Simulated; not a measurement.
# P4Pd4Sr2, a composed functional: a self-consistent calculation at fixed positions

Program: an electronic-structure code (development build), plane waves with its own PAW datasets. The cell is strained, with displaced atoms. It was generated, and needn't be a real material.

## Input

Lengths are in Å, energies in eV and positions fractional. Keys for the starting density, mixing and convergence are left out.

```yaml
crystal:
  lattice:
    - [-2.057334, 6.667672, 5.189344]
    - [4.008364, 0.009869, -0.059305]
    - [2.077071, 1.94215, -4.813654]
  atoms:
    - { symbol: P, position: [0.192818, 0.38971, 0.426554] }
    - { symbol: P, position: [0.690921, 0.385477, 0.919374] }
    - { symbol: P, position: [0.306592, 0.597335, 0.090263] }
    - { symbol: P, position: [0.809551, 0.614614, 0.574095] }
    - { symbol: Pd, position: [0.370102, 0.245794, 0.874804] }
    - { symbol: Pd, position: [0.874181, 0.245527, 0.378644] }
    - { symbol: Pd, position: [0.12614, 0.755445, 0.616488] }
    - { symbol: Pd, position: [0.623844, 0.755551, 0.126799] }
    - { symbol: Sr, position: [0.006457, 0.005958, 4.0e-05] }
    - { symbol: Sr, position: [0.491028, 0.999579, 0.489216] }
kpoints:
  mp_grid: { grid: [3, 5, 4], shift: [0.5, 0.5, 0.5] }
magnetization:
  spin_polarized: false
scf:
  occupations: { method: fermi_dirac, width: 0.0116 }
  lower_state_search: "off"
hamiltonian:
  pseudopotentials: { kind: paw }
  xc:
    exchange: { pbe: { weight: 1.0, kappa: 1.1, mu: 0.2525 } }
    correlation: lda
basis:
  ecutwfc: 420
```

## Result

- Free energy: -38561.0650 eV per cell, -3856.1065 eV per atom (its zero depends on the PAW datasets)
- Energy extrapolated to zero smearing: -38561.0641 eV per cell
- Valence electrons: 112
- k-points at the start of the run: 30
- Spin: not polarised

Electrons near each atom are the smooth valence density's integral over a sphere (radii in Å: P 1.39, Pd 1.40, Sr 1.40). The spheres may overlap, only waves up to 11 Å⁻¹ are summed, and the values aren't ionic charges.

| Atom | Electrons |
|---|---|
| P 1 | 5.10 |
| P 2 | 4.92 |
| P 3 | 5.00 |
| P 4 | 4.99 |
| Pd 5 | 17.60 |
| Pd 6 | 17.61 |
| Pd 7 | 17.62 |
| Pd 8 | 17.59 |
| Sr 9 | 8.20 |
| Sr 10 | 8.21 |

Long-wave Fourier components of the smooth valence density, as its integral over the cell times exp(-iG·r), in electrons:

| h k l | d, Å | Re | Im |
|---|---|---|---|
| 1 0 0 | 8.121 | 0.16 | -1.37 |
| 0 0 1 | 4.968 | -1.17 | -1.12 |
| 1 0 -1 | 4.862 | -44.3 | -0.56 |
| 2 0 0 | 4.061 | 2.78 | 0.18 |
| 1 0 1 | 3.805 | 3.18 | 0.62 |
| 1 -1 -1 | 3.743 | 3.67 | -0.09 |
| 0 1 0 | 3.667 | 5.22 | -0.37 |
| 2 0 -1 | 3.666 | 0.53 | 0.09 |
| 0 1 1 | 3.571 | 0.97 | -1.09 |
| 1 -1 0 | 3.521 | 0.30 | 0.16 |
| 2 -1 -1 | 3.251 | 0.53 | -1.54 |
| 1 1 0 | 3.189 | -0.18 | -0.72 |
| 1 1 1 | 2.939 | -30.2 | -0.24 |
| 2 -1 0 | 2.920 | -30.1 | -0.84 |

This state isn't known to be the ground state.
